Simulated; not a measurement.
# Rh2TbSi2, PBE: a self-consistent calculation at fixed positions

Program: an electronic-structure code (development build), plane waves with its own PAW datasets. The cell matches entry 1537997 of the Crystallography Open Database, at 0.972 times its volume per atom.

## Input

Lengths are in Å, energies in eV and positions fractional. Keys for the starting density, mixing and convergence are left out.

```yaml
crystal:
  lattice:
    - [0.0, 3.999394, 0.0]
    - [3.999394, 0.0, 0.0]
    - [1.999697, 1.999697, -4.928656]
  atoms:
    - { symbol: Rh, position: [0.75, 0.25, 0.5] }
    - { symbol: Rh, position: [0.25, 0.75, 0.5] }
    - { symbol: Tb, position: [0.0, 0.0, 0.0] }
    - { symbol: Si, position: [0.377, 0.377, 0.246] }
    - { symbol: Si, position: [0.623, 0.623, 0.754] }
kpoints:
  mp_grid: { grid: [5, 5, 4], shift: [0.0, 0.0, 0.5] }
magnetization:
  spin_polarized: false
scf:
  occupations: { method: fermi_dirac }
  lower_state_search: "off"
hamiltonian:
  pseudopotentials: { kind: paw }
  xc: pbe
basis:
  ecutwfc: 420
```

## Result

- Free energy: -24021.3983 eV per cell, -4804.2797 eV per atom (its zero depends on the PAW datasets)
- Energy extrapolated to zero smearing: -24020.9743 eV per cell
- Valence electrons: 61
- k-points at the start of the run: 30
- Spin: not polarised

Electrons near each atom are the smooth valence density's integral over a sphere (radii in Å: Rh 1.40, Tb 1.40, Si 1.40). The spheres may overlap, only waves up to 11 Å⁻¹ are summed, and the values aren't ionic charges.

| Atom | Electrons |
|---|---|
| Rh 1 | 16.68 |
| Rh 2 | 16.68 |
| Tb 3 | 16.92 |
| Si 4 | 4.03 |
| Si 5 | 4.03 |

Long-wave Fourier components of the smooth valence density, as its integral over the cell times exp(-iG·r), in electrons:

| h k l | d, Å | Re | Im |
|---|---|---|---|
| 0 0 1 | 4.929 | -12.8 | 0.00 |
| 0 1 0 | 3.706 | 10.9 | 0.00 |
| 0 1 1 | 3.706 | 10.9 | 0.00 |
| 1 0 0 | 3.706 | 10.9 | 0.00 |
| 1 0 1 | 3.706 | 10.9 | 0.00 |
| 1 1 1 | 2.828 | -7.47 | 0.00 |
| 1 -1 0 | 2.828 | -7.47 | 0.00 |
| 0 1 2 | 2.539 | 10.9 | 0.00 |
| 0 1 -1 | 2.539 | 10.9 | 0.00 |
| 1 0 2 | 2.539 | 10.9 | 0.00 |
| 1 0 -1 | 2.539 | 10.9 | 0.00 |
| 0 0 2 | 2.464 | 26.2 | 0.00 |
| 1 1 0 | 2.453 | 27.2 | 0.00 |
| 1 1 2 | 2.453 | 27.2 | 0.00 |

This state isn't known to be the ground state.
